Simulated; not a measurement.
# Au2LuCs, a composed functional: a self-consistent calculation at fixed positions

Program: an electronic-structure code (development build), plane waves with its own PAW datasets. The cell is a known structure type with other elements put in, at an estimated volume. It was generated, and needn't be a real material.

## Input

Lengths are in Å, energies in eV and positions fractional. Keys for the starting density, mixing and convergence are left out.

```yaml
crystal:
  lattice:
    - [3.939293, 0.0, 0.0]
    - [-1.969646, 3.411532, 0.0]
    - [0.0, -2.274352, 7.508954]
  atoms:
    - { symbol: Au, position: [0.23179, 0.46358, 0.69537] }
    - { symbol: Au, position: [0.76821, 0.53642, 0.30463] }
    - { symbol: Lu, position: [0.5, 0.0, 0.5] }
    - { symbol: Cs, position: [0.0, 0.0, 0.0] }
kpoints:
  mp_grid: { grid: [3, 3, 1], shift: [0, 0, 0] }
magnetization:
  spin_polarized: false
scf:
  occupations: { method: fermi_dirac, width: 0.0103 }
hamiltonian:
  pseudopotentials: { kind: paw }
  xc:
    exchange: pbe
    correlation: pbe
    exx: { coeff: 0.436, omega: 0.124 }
basis:
  ecutwfc: 420
```

## Result

The hybrid ran on the mesh above. Its free energy and density were then corrected to a 5×6×3 mesh, by adding the change that a PBE run showed between the two meshes.

- Free energy: -46720.5026 eV per cell, -11680.1257 eV per atom (its zero depends on the PAW datasets)
- Valence electrons: 72
- k-points at the start of the run: 4
- Spin: not polarised

Electrons near each atom are the smooth valence density's integral over a sphere (radii in Å: Au 1.40, Lu 1.40, Cs 1.40). The spheres may overlap, only waves up to 11 Å⁻¹ are summed, and the values aren't ionic charges.

| Atom | Electrons |
|---|---|
| Au 1 | 18.08 |
| Au 2 | 18.08 |
| Lu 3 | 23.05 |
| Cs 4 | 6.76 |

Long-wave Fourier components of the smooth valence density, as its integral over the cell times exp(-iG·r), in electrons:

| h k l | d, Å | Re | Im |
|---|---|---|---|
| 0 0 1 | 7.509 | -27.7 | 0.00 |
| 0 0 2 | 3.755 | 1.94 | 0.00 |
| 1 0 0 | 3.373 | -11.6 | 0.00 |
| 0 1 -1 | 3.373 | -11.6 | 0.00 |
| 1 -1 0 | 3.373 | -11.6 | 0.00 |
| 1 0 -1 | 3.265 | -3.11 | 0.00 |
| 0 1 0 | 3.265 | -3.10 | 0.00 |
| 1 -1 1 | 3.265 | -3.09 | 0.00 |
| 1 0 1 | 2.918 | 40.2 | 0.00 |
| 0 1 -2 | 2.918 | 40.2 | 0.00 |
| 1 -1 -1 | 2.918 | 40.2 | 0.00 |
| 1 0 -2 | 2.720 | -2.18 | 0.00 |
| 1 -1 2 | 2.720 | -2.19 | 0.00 |
| 0 1 1 | 2.720 | -2.21 | 0.00 |

This state isn't known to be the ground state.
